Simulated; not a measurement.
# TeOOsSc6, r2SCAN: a self-consistent calculation at fixed positions

Program: an electronic-structure code (development build), plane waves with its own PAW datasets. The cell is a crystal's, with a point defect. It was generated, and needn't be a real material.

## Input

Lengths are in Å, energies in eV and positions fractional. Keys for the starting density, mixing and convergence are left out.

```yaml
crystal:
  lattice:
    - [7.281034, -0.053917, 0.076698]
    - [-3.68721, 6.394925, 0.029336]
    - [0.038857, 0.039595, 3.727507]
  atoms:
    - { symbol: Te, position: [0.331452, 0.668215, 0.984252] }
    - { symbol: O, position: [0.635272, 0.329539, 0.004032] }
    - { symbol: Os, position: [0.018511, 0.998904, 0.4815] }
    - { symbol: Sc, position: [0.591239, 0.992283, 0.484236] }
    - { symbol: Sc, position: [0.414017, 0.406182, 0.487992] }
    - { symbol: Sc, position: [0.97461, 0.592717, 0.534907] }
    - { symbol: Sc, position: [0.259502, 0.986915, 0.03716] }
    - { symbol: Sc, position: [0.756155, 0.76819, 0.990548] }
    - { symbol: Sc, position: [0.014327, 0.243923, 0.012336] }
kpoints:
  mp_grid: { grid: [3, 3, 5], shift: [0.0, 0.0, 0.5] }
magnetization:
  spin_polarized: false
scf:
  occupations: { method: fermi_dirac }
  lower_state_search: "off"
hamiltonian:
  pseudopotentials: { kind: paw }
  xc: r2scan
total_charge: 1
basis:
  ecutwfc: 500
```

## Result

- Free energy: -31820.7721 eV per cell, -3535.6413 eV per atom (its zero depends on the PAW datasets)
- Energy extrapolated to zero smearing: -31820.6549 eV per cell
- Valence electrons: 103
- k-points at the start of the run: 23
- Spin: not polarised

Electrons near each atom are the smooth valence density's integral over a sphere (radii in Å: Te 1.40, O 0.95, Os 1.40, Sc 1.40). The spheres may overlap, only waves up to 11 Å⁻¹ are summed, and the values aren't ionic charges.

| Atom | Electrons |
|---|---|
| Te 1 | 14.45 |
| O 2 | 5.44 |
| Os 3 | 15.11 |
| Sc 4 | 9.48 |
| Sc 5 | 9.40 |
| Sc 6 | 9.41 |
| Sc 7 | 9.83 |
| Sc 8 | 9.77 |
| Sc 9 | 9.72 |

Long-wave Fourier components of the smooth valence density, as its integral over the cell times exp(-iG·r), in electrons:

| h k l | d, Å | Re | Im |
|---|---|---|---|
| 0 1 0 | 6.366 | 9.25 | 8.49 |
| 1 -1 0 | 6.361 | 9.04 | 4.32 |
| 1 0 0 | 6.279 | 6.03 | -8.64 |
| 0 0 1 | 3.726 | 5.04 | -1.89 |
| 1 -2 0 | 3.691 | 9.41 | 2.58 |
| 1 1 0 | 3.643 | 9.23 | -0.34 |
| 2 -1 0 | 3.640 | 11.9 | -0.43 |
| 0 1 1 | 3.246 | -7.84 | 0.13 |
| 1 0 1 | 3.246 | -7.62 | -5.16 |
| 1 -1 1 | 3.226 | -7.15 | 4.59 |
| 1 -1 -1 | 3.204 | -5.50 | 8.84 |
| 0 1 -1 | 3.186 | -2.20 | 9.15 |
| 0 2 0 | 3.183 | 7.06 | -1.51 |
| 2 -2 0 | 3.180 | 4.08 | -3.83 |

This state isn't known to be the ground state.
